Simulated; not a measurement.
# Se8Zn2In4, a composed functional: a self-consistent calculation at fixed positions

Program: an electronic-structure code (development build), plane waves with its own PAW datasets. The cell is a known structure type with other elements put in, then strained and with its atoms displaced. It was generated, and needn't be a real material.

## Input

Lengths are in Å, energies in eV and positions fractional. Keys for the starting density, mixing and convergence are left out.

```yaml
crystal:
  lattice:
    - [4.091948, -0.173896, -0.029121]
    - [-2.196573, 3.583924, -0.094439]
    - [-2.282162, 0.448758, 25.545661]
  atoms:
    - { symbol: Se, position: [0.053751, 0.873577, 0.233837] }
    - { symbol: Se, position: [0.683468, 0.253642, 0.123902] }
    - { symbol: Zn, position: [0.539838, 0.46096, 0.524181] }
    - { symbol: Se, position: [0.884817, 0.05959, 0.746518] }
    - { symbol: Se, position: [0.526562, 0.464069, 0.62705] }
    - { symbol: Se, position: [0.610529, 0.335084, 0.880453] }
    - { symbol: In, position: [0.113071, 0.884014, 0.339477] }
    - { symbol: In, position: [0.185228, 0.770586, 0.681815] }
    - { symbol: Se, position: [0.142413, 0.833409, 0.499091] }
    - { symbol: In, position: [0.975151, 0.070382, 0.841313] }
    - { symbol: In, position: [0.405887, 0.603065, 0.185282] }
    - { symbol: Se, position: [0.464307, 0.557371, 0.368169] }
    - { symbol: Se, position: [0.017891, 0.014042, 0.997622] }
    - { symbol: Zn, position: [0.606482, 0.266874, 0.034288] }
kpoints:
  mp_grid: { grid: [5, 5, 1], shift: [0.5, 0.5, 0.5] }
magnetization:
  spin_polarized: false
scf:
  occupations: { method: fermi_dirac }
  lower_state_search: "off"
hamiltonian:
  pseudopotentials: { kind: paw }
  xc:
    exchange: { pbe: { weight: 1.0, kappa: 1.281, mu: 0.2362 } }
    correlation: pbe
basis:
  ecutwfc: 420
```

## Result

- Free energy: -73002.5438 eV per cell, -5214.4674 eV per atom (its zero depends on the PAW datasets)
- Energy extrapolated to zero smearing: -73002.5209 eV per cell
- Valence electrons: 204
- k-points at the start of the run: 13
- Spin: not polarised

Electrons near each atom are the smooth valence density's integral over a sphere (radii in Å: Se 1.40, Zn 1.40, In 1.40). The spheres may overlap, only waves up to 11 Å⁻¹ are summed, and the values aren't ionic charges.

| Atom | Electrons |
|---|---|
| Se 1 | 15.17 |
| Se 2 | 15.09 |
| Zn 3 | 11.45 |
| Se 4 | 15.12 |
| Se 5 | 15.04 |
| Se 6 | 15.17 |
| In 7 | 11.66 |
| In 8 | 11.34 |
| Se 9 | 15.21 |
| In 10 | 11.67 |
| In 11 | 11.43 |
| Se 12 | 15.26 |
| Se 13 | 15.12 |
| Zn 14 | 11.50 |

Long-wave Fourier components of the smooth valence density, as the integral over the cell of the density times exp(-iG·r), in electrons:

| h k l | d, Å | Re | Im |
|---|---|---|---|
| 0 0 1 | 25.527 | 2.10 | -1.34 |
| 0 0 2 | 12.764 | -5.45 | -7.61 |
| 0 0 3 | 8.509 | -1.37 | 0.88 |
| 0 0 4 | 6.382 | -1.19 | -1.16 |
| 0 0 5 | 5.105 | -2.28 | 1.90 |
| 0 0 6 | 4.255 | 45.9 | -40.0 |
| 1 -1 -1 | 3.654 | -2.44 | -0.47 |
| 1 -1 0 | 3.650 | 34.0 | -39.3 |
| 0 0 7 | 3.647 | -16.4 | -6.96 |
| 1 -1 -2 | 3.584 | 3.20 | -42.9 |
| 1 -1 1 | 3.574 | -21.9 | 10.4 |
| 0 1 0 | 3.489 | 6.77 | -2.84 |
| 0 1 -1 | 3.465 | 3.08 | -46.4 |
| 1 -1 -3 | 3.454 | -11.5 | -17.1 |

This state isn't known to be the ground state.
